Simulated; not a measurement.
# Zr2Gd2B2, a composed functional: a self-consistent calculation at fixed positions

Program: an electronic-structure code (development build), plane waves with its own PAW datasets. The cell is a known structure type with other elements put in, at an estimated volume. It was generated, and needn't be a real material.

## Input

Lengths are in Å, energies in eV and positions fractional. Keys for the starting density, mixing and convergence are left out.

```yaml
crystal:
  lattice:
    - [3.887734, 0.0, 0.0]
    - [0.0, 3.887734, 0.0]
    - [0.0, 0.0, 7.341149]
  atoms:
    - { symbol: Zr, position: [0.75, 0.25, 0.0] }
    - { symbol: Zr, position: [0.25, 0.75, 0.0] }
    - { symbol: Gd, position: [0.25, 0.25, 0.651] }
    - { symbol: Gd, position: [0.75, 0.75, 0.349] }
    - { symbol: B, position: [0.25, 0.25, 0.244] }
    - { symbol: B, position: [0.75, 0.75, 0.756] }
kpoints:
  mp_grid: { grid: [5, 5, 3], shift: [0.5, 0.5, 0.5] }
magnetization:
  spin_polarized: false
scf:
  occupations: { method: fermi_dirac, width: 0.0129 }
  lower_state_search: standard
hamiltonian:
  pseudopotentials: { kind: paw }
  xc: { exchange: r2scan, correlation: pbe }
basis:
  ecutwfc: 500
```

## Result

- Free energy: -27376.1127 eV per cell, -4562.6854 eV per atom (its zero depends on the PAW datasets)
- Energy extrapolated to zero smearing: -27376.1083 eV per cell
- Valence electrons: 66
- k-points at the start of the run: 38 (the crystal's symmetry wasn't imposed)
- Spin: not polarised

Electrons near each atom are the smooth valence density's integral over a sphere (radii in Å: Zr 1.40, Gd 1.40, B 1.15). The spheres may overlap, only waves up to 11 Å⁻¹ are summed, and the values aren't ionic charges.

| Atom | Electrons |
|---|---|
| Zr 1 | 10.39 |
| Zr 2 | 10.39 |
| Gd 3 | 15.91 |
| Gd 4 | 15.91 |
| B 5 | 2.62 |
| B 6 | 2.62 |

Long-wave Fourier components of the smooth valence density, as its integral over the cell times exp(-iG·r), in electrons:

| h k l | d, Å | Re | Im |
|---|---|---|---|
| 0 0 1 | 7.341 | 2.48 | 0.00 |
| 0 0 2 | 3.671 | 2.77 | 0.00 |
| 0 1 1 | 3.436 | 15.5 | 0.00 |
| 0 1 -1 | 3.436 | -15.5 | 0.00 |
| 1 0 1 | 3.436 | 15.5 | 0.00 |
| 1 0 -1 | 3.436 | -15.5 | 0.00 |
| 1 1 0 | 2.749 | -11.4 | 0.00 |
| 1 -1 0 | 2.749 | 11.4 | 0.00 |
| 0 1 2 | 2.669 | -18.0 | 0.00 |
| 0 1 -2 | 2.669 | 18.0 | 0.00 |
| 1 0 2 | 2.669 | -18.0 | 0.00 |
| 1 0 -2 | 2.669 | 18.0 | 0.00 |
| 1 1 1 | 2.575 | 20.3 | 0.00 |
| 1 1 -1 | 2.575 | 20.3 | 0.00 |

This state isn't known to be the ground state.
